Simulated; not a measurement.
# Pr4Mn4Si4, a composed functional: a self-consistent calculation at fixed positions

Program: an electronic-structure code (development build), plane waves with its own PAW datasets. The cell is a known structure type with other elements put in, then strained and with its atoms displaced. It was generated, and needn't be a real material.

## Input

Lengths are in Å, energies in eV and positions fractional. Keys for the starting density, mixing and convergence are left out.

```yaml
crystal:
  lattice:
    - [7.118486, -0.05202, 0.022326]
    - [-0.03024, 4.110856, 0.007019]
    - [0.025628, 0.01386, 8.256366]
  atoms:
    - { symbol: Pr, position: [0.037612, 0.206451, 0.694407] }
    - { symbol: Pr, position: [0.492574, 0.779362, 0.187131] }
    - { symbol: Pr, position: [0.522341, 0.23849, 0.840285] }
    - { symbol: Pr, position: [0.998748, 0.742841, 0.322661] }
    - { symbol: Mn, position: [0.173252, 0.253125, 0.058656] }
    - { symbol: Mn, position: [0.390648, 0.75303, 0.543903] }
    - { symbol: Mn, position: [0.653778, 0.209261, 0.460324] }
    - { symbol: Mn, position: [0.844891, 0.701259, 0.938627] }
    - { symbol: Si, position: [0.29066, 0.213735, 0.344682] }
    - { symbol: Si, position: [0.184821, 0.842081, 0.891559] }
    - { symbol: Si, position: [0.801516, 0.284871, 0.1267] }
    - { symbol: Si, position: [0.722699, 0.805389, 0.65751] }
kpoints:
  mp_grid: { grid: [3, 5, 2], shift: [0.5, 0.5, 0.0] }
magnetization:
  spin_polarized: false
scf:
  occupations: { method: fermi_dirac }
  lower_state_search: standard
hamiltonian:
  pseudopotentials: { kind: paw }
  xc: { exchange: r2scan, correlation: pbe }
basis:
  ecutwfc: 500
```

## Result

- Free energy: -45953.6686 eV per cell, -3829.4724 eV per atom (its zero depends on the PAW datasets)
- Energy extrapolated to zero smearing: -45953.0397 eV per cell
- Valence electrons: 128
- k-points at the start of the run: 16
- Spin: not polarised

Electrons near each atom are the smooth valence density's integral over a sphere (radii in Å: Pr 1.40, Mn 1.40, Si 1.40). The spheres may overlap, only waves up to 11 Å⁻¹ are summed, and the values aren't ionic charges.

| Atom | Electrons |
|---|---|
| Pr 1 | 10.53 |
| Pr 2 | 10.49 |
| Pr 3 | 10.45 |
| Pr 4 | 10.41 |
| Mn 5 | 14.58 |
| Mn 6 | 14.24 |
| Mn 7 | 14.28 |
| Mn 8 | 14.50 |
| Si 9 | 3.51 |
| Si 10 | 3.75 |
| Si 11 | 3.44 |
| Si 12 | 3.54 |

Long-wave Fourier components of the smooth valence density, as its integral over the cell times exp(-iG·r), in electrons:

| h k l | d, Å | Re | Im |
|---|---|---|---|
| 0 0 1 | 8.256 | 1.88 | -0.11 |
| 1 0 0 | 7.118 | -3.64 | 0.51 |
| 1 0 1 | 5.408 | 11.7 | -1.16 |
| 1 0 -1 | 5.374 | 19.4 | -3.06 |
| 0 0 2 | 4.128 | 17.6 | 2.55 |
| 0 1 0 | 4.111 | 5.33 | -0.39 |
| 0 1 1 | 3.685 | -0.38 | -2.26 |
| 0 1 -1 | 3.675 | -12.4 | -3.40 |
| 1 -1 0 | 3.582 | -0.60 | -0.86 |
| 1 0 2 | 3.581 | -23.8 | 4.34 |
| 1 0 -2 | 3.561 | 11.8 | -0.33 |
| 2 0 0 | 3.559 | 8.34 | -2.58 |
| 1 1 0 | 3.537 | -7.48 | -3.02 |
| 1 -1 1 | 3.287 | 28.9 | -4.98 |

This state isn't known to be the ground state.
